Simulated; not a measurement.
# Br6B2, PBE: a self-consistent calculation at fixed positions

Program: an electronic-structure code (development build), plane waves with its own PAW datasets. The cell is a known structure type with other elements put in, then strained and with its atoms displaced. It was generated, and needn't be a real material.

## Input

Lengths are in Å, energies in eV and positions fractional. Keys for the starting density, mixing and convergence are left out.

```yaml
crystal:
  lattice:
    - [3.232271, 5.517238, 0.012316]
    - [-3.214546, 5.507005, -0.003931]
    - [0.017503, 0.005216, 6.95936]
  atoms:
    - { symbol: Br, position: [0.053875, 0.323121, 0.249748] }
    - { symbol: Br, position: [0.668371, 0.381455, 0.748229] }
    - { symbol: Br, position: [0.623406, 0.042876, 0.251768] }
    - { symbol: Br, position: [0.959957, 0.659782, 0.758497] }
    - { symbol: Br, position: [0.330365, 0.624678, 0.248315] }
    - { symbol: Br, position: [0.37618, 0.95873, 0.75374] }
    - { symbol: B, position: [0.329681, 0.339153, 0.244124] }
    - { symbol: B, position: [0.656593, 0.671202, 0.74625] }
kpoints:
  mp_grid: { grid: [3, 3, 3], shift: [0.0, 0.5, 0.0] }
magnetization:
  spin_polarized: false
scf:
  occupations: { method: fermi_dirac }
  lower_state_search: "off"
hamiltonian:
  pseudopotentials: { kind: paw }
  xc: pbe
basis:
  ecutwfc: 420
```

## Result

- Free energy: -17014.5526 eV per cell, -2126.8191 eV per atom (its zero depends on the PAW datasets)
- Energy extrapolated to zero smearing: -17014.5526 eV per cell
- Valence electrons: 48
- k-points at the start of the run: 14
- Spin: not polarised

Electrons near each atom are the smooth valence density's integral over a sphere (radii in Å: Br 1.40, B 1.15). The spheres may overlap, only waves up to 11 Å⁻¹ are summed, and the values aren't ionic charges.

| Atom | Electrons |
|---|---|
| Br 1 | 6.29 |
| Br 2 | 6.29 |
| Br 3 | 6.21 |
| Br 4 | 6.21 |
| Br 5 | 6.27 |
| Br 6 | 6.26 |
| B 7 | 3.37 |
| B 8 | 3.35 |

Long-wave Fourier components of the smooth valence density, as its integral over the cell times exp(-iG·r), in electrons:

| h k l | d, Å | Re | Im |
|---|---|---|---|
| 0 0 1 | 6.959 | 0.43 | -0.01 |
| 1 0 0 | 5.573 | -4.94 | -0.55 |
| 0 1 0 | 5.557 | -4.90 | -0.09 |
| 1 1 0 | 5.512 | -5.08 | -0.20 |
| 1 0 1 | 4.361 | -7.34 | -0.24 |
| 0 1 -1 | 4.350 | 7.27 | 0.67 |
| 1 0 -1 | 4.339 | 7.69 | -0.19 |
| 0 1 1 | 4.335 | -7.43 | -0.22 |
| 1 1 1 | 4.324 | 7.37 | 0.05 |
| 1 1 -1 | 4.318 | -7.82 | 0.23 |
| 0 0 2 | 3.480 | -24.5 | 0.26 |
| 1 -1 0 | 3.223 | -5.84 | 0.24 |
| 2 1 0 | 3.197 | -5.81 | 0.37 |
| 1 2 0 | 3.188 | -6.11 | 0.09 |

This state isn't known to be the ground state.
